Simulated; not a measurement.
# Mo2Ni2Ho, r2SCAN: a self-consistent calculation at fixed positions

Program: an electronic-structure code (development build), plane waves with its own PAW datasets. The cell is a known structure type with other elements put in, then strained and with its atoms displaced. It was generated, and needn't be a real material.

## Input

Lengths are in Å, energies in eV and positions fractional. Keys for the starting density, mixing and convergence are left out.

```yaml
crystal:
  lattice:
    - [-0.119408, 3.993975, 0.015939]
    - [3.88972, -0.119408, 0.06546]
    - [1.805573, 1.917906, -4.719101]
  atoms:
    - { symbol: Mo, position: [0.366504, 0.359785, 0.237622] }
    - { symbol: Mo, position: [0.630878, 0.645922, 0.749035] }
    - { symbol: Ni, position: [0.745075, 0.24321, 0.505586] }
    - { symbol: Ni, position: [0.22525, 0.736074, 0.522604] }
    - { symbol: Ho, position: [0.011099, 0.987316, 0.005744] }
kpoints:
  mp_grid: { grid: [5, 5, 4], shift: [0.5, 0.0, 0.0] }
magnetization:
  spin_polarized: false
scf:
  occupations: { method: fermi_dirac }
  lower_state_search: standard
hamiltonian:
  pseudopotentials: { kind: paw }
  xc: r2scan
basis:
  ecutwfc: 500
```

## Result

- Free energy: -32950.9120 eV per cell, -6590.1824 eV per atom (its zero depends on the PAW datasets)
- Energy extrapolated to zero smearing: -32950.6946 eV per cell
- Valence electrons: 85
- k-points at the start of the run: 51
- Spin: not polarised

Electrons near each atom are the smooth valence density's integral over a sphere (radii in Å: Mo 1.40, Ni 1.38, Ho 1.40). The spheres may overlap, only waves up to 11 Å⁻¹ are summed, and the values aren't ionic charges.

| Atom | Electrons |
|---|---|
| Mo 1 | 13.16 |
| Mo 2 | 13.38 |
| Ni 3 | 18.45 |
| Ni 4 | 18.43 |
| Ho 5 | 19.14 |

Long-wave Fourier components of the smooth valence density, as its integral over the cell times exp(-iG·r), in electrons:

| h k l | d, Å | Re | Im |
|---|---|---|---|
| 0 0 1 | 4.758 | -13.7 | 2.23 |
| 1 0 0 | 3.691 | 4.57 | -1.01 |
| 1 0 1 | 3.666 | 0.81 | -2.34 |
| 0 1 0 | 3.638 | 3.01 | 1.38 |
| 0 1 1 | 3.553 | -0.48 | 0.34 |
| 1 -1 0 | 2.871 | 1.05 | -2.32 |
| 1 1 1 | 2.701 | 0.22 | -1.71 |
| 0 1 -1 | 2.498 | 22.8 | 1.09 |
| 1 0 -1 | 2.494 | 17.7 | -1.20 |
| 1 -1 1 | 2.478 | 35.5 | -3.65 |
| 1 0 2 | 2.471 | 17.9 | -0.87 |
| 1 -1 -1 | 2.438 | 36.7 | 1.50 |
| 0 1 2 | 2.417 | 20.0 | 0.29 |
| 1 1 0 | 2.380 | 32.9 | 3.87 |

This state isn't known to be the ground state.
